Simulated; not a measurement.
# Ag2Al2Se4, PBE: a self-consistent calculation at fixed positions

Program: an electronic-structure code (development build), plane waves with its own PAW datasets. The cell is a known structure type with other elements put in, at an estimated volume. It was generated, and needn't be a real material.

## Input

Lengths are in Å, energies in eV and positions fractional. Keys for the starting density, mixing and convergence are left out.

```yaml
crystal:
  lattice:
    - [0.0, 5.861987, 0.0]
    - [5.861987, 0.0, 0.0]
    - [2.930994, 2.930994, -5.280421]
  atoms:
    - { symbol: Ag, position: [0.0, 0.0, 0.0] }
    - { symbol: Ag, position: [0.75, 0.25, 0.5] }
    - { symbol: Al, position: [0.5, 0.5, 0.0] }
    - { symbol: Al, position: [0.25, 0.75, 0.5] }
    - { symbol: Se, position: [0.375, 0.425, 0.75] }
    - { symbol: Se, position: [0.575, 0.125, 0.25] }
    - { symbol: Se, position: [0.875, 0.825, 0.75] }
    - { symbol: Se, position: [0.175, 0.625, 0.25] }
kpoints:
  mp_grid: { grid: [4, 4, 4], shift: [0.0, 0.0, 0.0] }
magnetization:
  spin_polarized: false
scf:
  occupations: { method: fermi_dirac }
  lower_state_search: "off"
hamiltonian:
  pseudopotentials: { kind: paw }
  xc: pbe
basis:
  ecutwfc: 420
```

## Result

- Free energy: -38136.7008 eV per cell, -4767.0876 eV per atom (its zero depends on the PAW datasets)
- Energy extrapolated to zero smearing: -38136.7008 eV per cell
- Valence electrons: 108
- k-points at the start of the run: 13
- Spin: not polarised

Electrons near each atom are the smooth valence density's integral over a sphere (radii in Å: Ag 1.40, Al 1.40, Se 1.40). The spheres may overlap, only waves up to 11 Å⁻¹ are summed, and the values aren't ionic charges.

| Atom | Electrons |
|---|---|
| Ag 1 | 18.06 |
| Ag 2 | 18.06 |
| Al 3 | 2.59 |
| Al 4 | 2.59 |
| Se 5 | 15.33 |
| Se 6 | 15.33 |
| Se 7 | 15.33 |
| Se 8 | 15.33 |

Long-wave Fourier components of the smooth valence density, as its integral over the cell times exp(-iG·r), in electrons:

| h k l | d, Å | Re | Im |
|---|---|---|---|
| 0 1 0 | 5.125 | 8.64 | -8.64 |
| 0 1 1 | 5.125 | 8.64 | 8.64 |
| 1 0 0 | 5.125 | 8.64 | 8.64 |
| 1 0 1 | 5.125 | 8.64 | -8.64 |
| 1 -1 1 | 3.260 | 28.0 | 43.7 |
| 1 -1 -1 | 3.260 | 28.0 | -43.7 |
| 1 1 0 | 3.260 | 28.0 | 43.7 |
| 1 1 2 | 3.260 | 28.0 | -43.7 |
| 0 1 2 | 3.018 | 17.1 | -17.1 |
| 0 1 -1 | 3.018 | 17.1 | 17.1 |
| 1 0 2 | 3.018 | 17.1 | 17.1 |
| 1 0 -1 | 3.018 | 17.1 | -17.1 |
| 0 2 1 | 2.931 | -13.1 | 0.00 |
| 2 0 1 | 2.931 | -13.1 | 0.00 |

This state isn't known to be the ground state.
